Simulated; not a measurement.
# K2P2Mn2, r2SCAN: a self-consistent calculation at fixed positions

Program: an electronic-structure code (development build), plane waves with its own PAW datasets. The cell is strained, with displaced atoms. It was generated, and needn't be a real material.

## Input

Lengths are in Å, energies in eV and positions fractional. Keys for the starting density, mixing and convergence are left out.

```yaml
crystal:
  lattice:
    - [4.260359, -0.135478, 0.027362]
    - [-0.135478, 4.354664, -0.070742]
    - [0.049212, -0.127235, 7.74026]
  atoms:
    - { symbol: K, position: [0.009704, 0.481199, 0.634607] }
    - { symbol: K, position: [0.503041, 0.993156, 0.355411] }
    - { symbol: P, position: [0.998336, 0.518195, 0.171002] }
    - { symbol: P, position: [0.483166, 0.996362, 0.820234] }
    - { symbol: Mn, position: [0.004902, 0.00207, 0.996934] }
    - { symbol: Mn, position: [0.509432, 0.511858, 0.999708] }
kpoints:
  mp_grid: { grid: [4, 4, 3], shift: [0.5, 0.5, 0.0] }
magnetization:
  spin_polarized: false
scf:
  occupations: { method: fermi_dirac, width: 0.0392 }
  lower_state_search: "off"
hamiltonian:
  pseudopotentials: { kind: paw }
  xc: r2scan
basis:
  ecutwfc: 500
```

## Result

- Free energy: -12410.2152 eV per cell, -2068.3692 eV per atom (its zero depends on the PAW datasets)
- Energy extrapolated to zero smearing: -12410.1996 eV per cell
- Valence electrons: 58
- k-points at the start of the run: 24
- Spin: not polarised

Electrons near each atom are the smooth valence density's integral over a sphere (radii in Å: K 1.40, P 1.39, Mn 1.40). The spheres may overlap, only waves up to 11 Å⁻¹ are summed, and the values aren't ionic charges.

| Atom | Electrons |
|---|---|
| K 1 | 7.85 |
| K 2 | 7.86 |
| P 3 | 4.47 |
| P 4 | 4.44 |
| Mn 5 | 14.26 |
| Mn 6 | 14.25 |

Long-wave Fourier components of the smooth valence density, as the integral over the cell of the density times exp(-iG·r), in electrons:

| h k l | d, Å | Re | Im |
|---|---|---|---|
| 0 0 1 | 7.737 | 22.0 | 0.09 |
| 0 1 0 | 4.346 | 0.10 | 0.74 |
| 1 0 0 | 4.254 | 0.02 | -0.21 |
| 0 0 2 | 3.868 | 17.9 | 0.16 |
| 0 1 -1 | 3.842 | -0.80 | 5.34 |
| 1 0 1 | 3.745 | 0.52 | 4.99 |
| 0 1 1 | 3.739 | 1.11 | -2.96 |
| 1 0 -1 | 3.710 | -0.77 | -4.21 |
| 1 -1 0 | 3.140 | 6.97 | 0.79 |
| 1 1 0 | 2.949 | 7.07 | -2.28 |
| 1 -1 1 | 2.942 | 24.9 | -0.55 |
| 0 1 -2 | 2.937 | -0.08 | -12.1 |
| 1 0 2 | 2.878 | 0.50 | -11.2 |
| 1 -1 -1 | 2.878 | 25.5 | -1.37 |

This state isn't known to be the ground state. Spin polarisation was switched off, and a magnetic state may lie much lower.
